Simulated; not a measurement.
# Ni2Te2, PBE +U: a self-consistent calculation at fixed positions

Program: an electronic-structure code (development build), plane waves with its own PAW datasets. The cell is a known structure type with other elements put in, at an estimated volume. It was generated, and needn't be a real material.

## Input

Lengths are in Å, energies in eV and positions fractional. Keys for the starting density, mixing and convergence are left out.

```yaml
crystal:
  lattice:
    - [5.68546496, 2.84273248, 2.84273248]
    - [2.84273248, 5.68546496, 2.84273248]
    - [2.84273248, 2.84273248, 5.68546496]
  atoms:
    - { symbol: Ni, position: [0.0, 0.0, 0.0], spin: 2.0 }
    - { symbol: Ni, position: [0.5, 0.5, 0.5], spin: 2.0 }
    - { symbol: Te, position: [0.25, 0.25, 0.25] }
    - { symbol: Te, position: [0.75, 0.75, 0.75] }
kpoints:
  mp_grid: { grid: [5, 5, 5], shift: [0.5, 0.5, 0.5] }
magnetization:
  spin_polarized: true
scf:
  occupations: { method: gaussian, width: 0.0193 }
hamiltonian:
  pseudopotentials: { kind: paw }
  xc: pbe
  hubbard:
    projectors: all-electron-ortho-atomic
    sites: [{ species: Ni, l: d, u_eff: 4.59 }]
basis:
  ecutwfc: 420
```

## Result

- Free energy: -25635.8253 eV per cell, -6408.9563 eV per atom (its zero depends on the PAW datasets)
- Energy extrapolated to zero smearing: -25635.8252 eV per cell
- Valence electrons: 68
- k-points at the start of the run: 63 (the crystal's symmetry wasn't imposed)
- Spin: collinear
- Total spin moment of the cell: about 1.7 μB

Electrons near each atom are the smooth valence density's integral over a sphere (radii in Å: Ni 1.38, Te 1.40). The spheres may overlap, only waves up to 11 Å⁻¹ are summed, and the values aren't ionic charges. The spin moments are the program's own, from other spheres that don't overlap.

| Atom | Electrons | Spin moment, μB |
|---|---|---|
| Ni 1 | 17.20 | 0.96 |
| Ni 2 | 17.20 | 0.96 |
| Te 3 | 13.93 | -0.07 |
| Te 4 | 13.93 | -0.07 |

Long-wave Fourier components of the smooth valence density, as the integral over the cell of the density times exp(-iG·r), in electrons:

| h k l | d, Å | Re | Im |
|---|---|---|---|
| 2 2 2 | 3.283 | 8.10 | 0.00 |
| 0 1 1 | 3.283 | 8.13 | 0.00 |
| 1 0 1 | 3.283 | 8.12 | 0.00 |
| 1 1 0 | 3.283 | 8.12 | 0.00 |
| 1 1 2 | 2.843 | 44.2 | 0.00 |
| 1 2 1 | 2.843 | 44.2 | 0.00 |
| 2 1 1 | 2.843 | 44.1 | 0.00 |
| 3 2 3 | 2.010 | 33.2 | 0.00 |
| 3 3 2 | 2.010 | 33.2 | 0.00 |
| 0 1 -1 | 2.010 | 33.3 | 0.00 |
| 1 0 -1 | 2.010 | 33.1 | 0.00 |
| 1 -1 0 | 2.010 | 33.1 | 0.00 |
| 2 3 3 | 2.010 | 33.3 | 0.00 |
| 3 1 2 | 1.714 | 8.49 | 0.00 |

This state isn't known to be the ground state.
